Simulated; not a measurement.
# Sm2P4Cu2, PBE +U: a self-consistent calculation at fixed positions

Program: an electronic-structure code (development build), plane waves with its own PAW datasets. The cell is strained, with displaced atoms. It was generated, and needn't be a real material.

## Input

Lengths are in Å, energies in eV and positions fractional. Keys for the starting density, mixing and convergence are left out.

```yaml
crystal:
  lattice:
    - [0.011113, 3.990037, -0.064911]
    - [3.593486, 0.011113, 0.029827]
    - [1.726816, 2.164848, -9.565091]
  atoms:
    - { symbol: Sm, position: [0.122802, 0.12264, 0.762967], spin: 5.0 }
    - { symbol: Sm, position: [0.879057, 0.902051, 0.232265], spin: -5.0 }
    - { symbol: P, position: [0.343073, 0.343712, 0.321431] }
    - { symbol: P, position: [0.654284, 0.662111, 0.680613] }
    - { symbol: Cu, position: [0.739331, 0.260739, 0.497025], spin: 1.0 }
    - { symbol: Cu, position: [0.2409, 0.754387, 0.494125], spin: -1.0 }
    - { symbol: P, position: [0.489686, 0.012894, 0.997874] }
    - { symbol: P, position: [0.000468, 0.510294, 0.00047] }
kpoints:
  mp_grid: { grid: [5, 5, 2], shift: [0.5, 0.0, 0.5] }
magnetization:
  spin_polarized: true
scf:
  occupations: { method: fermi_dirac, width: 0.0532 }
hamiltonian:
  pseudopotentials: { kind: paw }
  xc: pbe
  hubbard:
    projectors: all-electron-ortho-atomic
    sites:
      - { species: Cu, l: d, u: 7.25, j: 0.74 }
      - { species: Sm, l: f, u: 2.81, j: 0.87 }
basis:
  ecutwfc: 420
```

## Result

- Free energy: -32765.2109 eV per cell, -4095.6514 eV per atom (its zero depends on the PAW datasets)
- Energy extrapolated to zero smearing: -32765.1999 eV per cell
- Valence electrons: 90
- k-points at the start of the run: 25
- Spin: collinear
- Total spin moment of the cell: about 0.0 μB

Electrons near each atom are the smooth valence density's integral over a sphere (radii in Å: Sm 1.40, P 1.39, Cu 1.40). The spheres may overlap, only waves up to 11 Å⁻¹ are summed, and the values aren't ionic charges. The spin moments are the program's own, from other spheres that don't overlap.

| Atom | Electrons | Spin moment, μB |
|---|---|---|
| Sm 1 | 13.84 | 5.10 |
| Sm 2 | 13.84 | -5.10 |
| P 3 | 4.70 | 0.04 |
| P 4 | 4.66 | -0.05 |
| Cu 5 | 18.67 | 0.00 |
| Cu 6 | 18.70 | 0.00 |
| P 7 | 4.35 | 0.00 |
| P 8 | 4.48 | 0.00 |

Long-wave Fourier components of the smooth valence density, as its integral over the cell times exp(-iG·r), in electrons:

| h k l | d, Å | Re | Im |
|---|---|---|---|
| 0 0 1 | 9.543 | -28.8 | -0.91 |
| 0 0 2 | 4.771 | 12.4 | 1.29 |
| 1 0 1 | 3.930 | 13.4 | -0.11 |
| 1 0 0 | 3.878 | 12.2 | -0.31 |
| 0 1 0 | 3.542 | 12.0 | -1.15 |
| 0 1 1 | 3.521 | 12.4 | -0.84 |
| 1 0 2 | 3.431 | -6.09 | -0.47 |
| 1 0 -1 | 3.329 | -6.93 | 0.21 |
| 0 0 3 | 3.181 | -27.3 | -2.76 |
| 0 1 -1 | 3.151 | -5.83 | 0.81 |
| 0 1 2 | 3.107 | -8.56 | 0.45 |
| 1 0 3 | 2.805 | -15.7 | -0.81 |
| 1 0 -2 | 2.712 | -14.4 | 0.40 |
| 1 1 1 | 2.678 | -12.4 | -2.17 |

This state isn't known to be the ground state. An open f shell has many self-consistent states, and a run often ends in a higher one.
